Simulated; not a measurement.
# Lu2Sr2Cu2S6, PBE: a self-consistent calculation at fixed positions

Program: an electronic-structure code (development build), plane waves with its own PAW datasets. The cell is strained, with displaced atoms. It was generated, and needn't be a real material.

## Input

Lengths are in Å, energies in eV and positions fractional. Keys for the starting density, mixing and convergence are left out.

```yaml
crystal:
  lattice:
    - [3.852849, 0.00557, 0.043512]
    - [1.917202, -6.606805, 0.044127]
    - [-0.111483, 0.034621, -10.230386]
  atoms:
    - { symbol: Lu, position: [0.001356, 0.009547, 0.998417] }
    - { symbol: Lu, position: [0.957716, 0.99182, 0.492912] }
    - { symbol: Sr, position: [0.77217, 0.499198, 0.739712] }
    - { symbol: Sr, position: [0.188159, 0.498114, 0.284773] }
    - { symbol: Cu, position: [0.497102, 0.024095, 0.749289] }
    - { symbol: Cu, position: [0.544012, 0.910557, 0.251453] }
    - { symbol: S, position: [0.398688, 0.30585, 0.931644] }
    - { symbol: S, position: [0.60163, 0.774413, 0.431989] }
    - { symbol: S, position: [0.611759, 0.734632, 0.072585] }
    - { symbol: S, position: [0.368133, 0.290095, 0.563307] }
    - { symbol: S, position: [0.002489, 0.838477, 0.723312] }
    - { symbol: S, position: [0.945921, 0.158043, 0.23129] }
kpoints:
  mp_grid: { grid: [5, 3, 2], shift: [0.5, 0.5, 0.0] }
magnetization:
  spin_polarized: false
scf:
  occupations: { method: gaussian, width: 0.024 }
  lower_state_search: "off"
hamiltonian:
  pseudopotentials: { kind: paw }
  xc: pbe
basis:
  ecutwfc: 420
```

## Result

- Free energy: -55233.8335 eV per cell, -4602.8195 eV per atom (its zero depends on the PAW datasets)
- Energy extrapolated to zero smearing: -55233.8335 eV per cell
- Valence electrons: 144
- k-points at the start of the run: 16
- Spin: not polarised

Electrons near each atom are the smooth valence density's integral over a sphere (radii in Å: Lu 1.40, Sr 1.40, Cu 1.40, S 1.32). The spheres may overlap, only waves up to 11 Å⁻¹ are summed, and the values aren't ionic charges.

| Atom | Electrons |
|---|---|
| Lu 1 | 22.81 |
| Lu 2 | 23.04 |
| Sr 3 | 8.05 |
| Sr 4 | 8.02 |
| Cu 5 | 18.75 |
| Cu 6 | 19.05 |
| S 7 | 5.31 |
| S 8 | 5.76 |
| S 9 | 5.45 |
| S 10 | 5.37 |
| S 11 | 5.67 |
| S 12 | 5.45 |

Long-wave Fourier components of the smooth valence density, as its integral over the cell times exp(-iG·r), in electrons:

| h k l | d, Å | Re | Im |
|---|---|---|---|
| 0 0 1 | 10.228 | -3.18 | -0.94 |
| 0 1 0 | 6.609 | 64.4 | 6.85 |
| 0 1 -1 | 5.569 | -11.4 | -3.59 |
| 0 1 1 | 5.534 | 11.9 | -3.33 |
| 0 0 2 | 5.114 | -1.97 | 1.97 |
| 0 1 -2 | 4.058 | 15.6 | -6.07 |
| 0 1 2 | 4.031 | 16.3 | -6.64 |
| 1 0 0 | 3.701 | 5.49 | 10.1 |
| 1 1 0 | 3.695 | 0.48 | 3.80 |
| 1 0 -1 | 3.502 | 0.79 | -1.49 |
| 1 1 -1 | 3.502 | 8.32 | -8.68 |
| 1 0 1 | 3.459 | -0.86 | -5.67 |
| 1 1 1 | 3.450 | -2.46 | -8.37 |
| 0 0 3 | 3.409 | 4.88 | -2.91 |

This state isn't known to be the ground state.
